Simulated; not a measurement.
# Li3ClO, PBE: a self-consistent calculation at fixed positions

Program: an electronic-structure code (development build), plane waves with its own PAW datasets. The cell is a known structure type with other elements put in, at an estimated volume. It was generated, and needn't be a real material.

## Input

Lengths are in Å, energies in eV and positions fractional. Keys for the starting density, mixing and convergence are left out.

```yaml
crystal:
  lattice:
    - [3.92651, 0.0, 0.0]
    - [0.0, 3.92651, 0.0]
    - [0.0, 0.0, 3.92651]
  atoms:
    - { symbol: Li, position: [0.5, 0.0, 0.0] }
    - { symbol: Li, position: [0.0, 0.5, 0.0] }
    - { symbol: Li, position: [0.0, 0.0, 0.5] }
    - { symbol: Cl, position: [0.5, 0.5, 0.5] }
    - { symbol: O, position: [0.0, 0.0, 0.0] }
kpoints:
  mp_grid: { grid: [5, 5, 5], shift: [0.0, 0.0, 0.0] }
magnetization:
  spin_polarized: false
scf:
  occupations: { method: fermi_dirac }
  lower_state_search: "off"
hamiltonian:
  pseudopotentials: { kind: paw }
  xc: pbe
basis:
  ecutwfc: 420
```

## Result

- Free energy: -2267.6164 eV per cell, -453.5233 eV per atom (its zero depends on the PAW datasets)
- Energy extrapolated to zero smearing: -2267.6164 eV per cell
- Valence electrons: 22
- k-points at the start of the run: 10
- Spin: not polarised

Electrons near each atom are the smooth valence density's integral over a sphere (radii in Å: Li 1.40, Cl 1.28, O 0.95). The spheres may overlap, only waves up to 11 Å⁻¹ are summed, and the values aren't ionic charges.

| Atom | Electrons |
|---|---|
| Li 1 | 3.18 |
| Li 2 | 3.18 |
| Li 3 | 3.18 |
| Cl 4 | 6.25 |
| O 5 | 5.69 |

Long-wave Fourier components of the smooth valence density, as its integral over the cell times exp(-iG·r), in electrons:

| h k l | d, Å | Re | Im |
|---|---|---|---|
| 0 0 1 | 3.926 | 2.75 | 0.00 |
| 0 1 0 | 3.926 | 2.75 | 0.00 |
| 1 0 0 | 3.926 | 2.75 | 0.00 |
| 0 1 1 | 2.776 | 5.77 | 0.00 |
| 0 1 -1 | 2.776 | 5.77 | 0.00 |
| 1 0 1 | 2.776 | 5.77 | 0.00 |
| 1 0 -1 | 2.776 | 5.77 | 0.00 |
| 1 1 0 | 2.776 | 5.77 | 0.00 |
| 1 -1 0 | 2.776 | 5.77 | 0.00 |
| 1 1 1 | 2.267 | -3.33 | 0.00 |
| 1 1 -1 | 2.267 | -3.33 | 0.00 |
| 1 -1 1 | 2.267 | -3.33 | 0.00 |
| 1 -1 -1 | 2.267 | -3.33 | 0.00 |
| 0 0 2 | 1.963 | 8.62 | 0.00 |

This state isn't known to be the ground state.
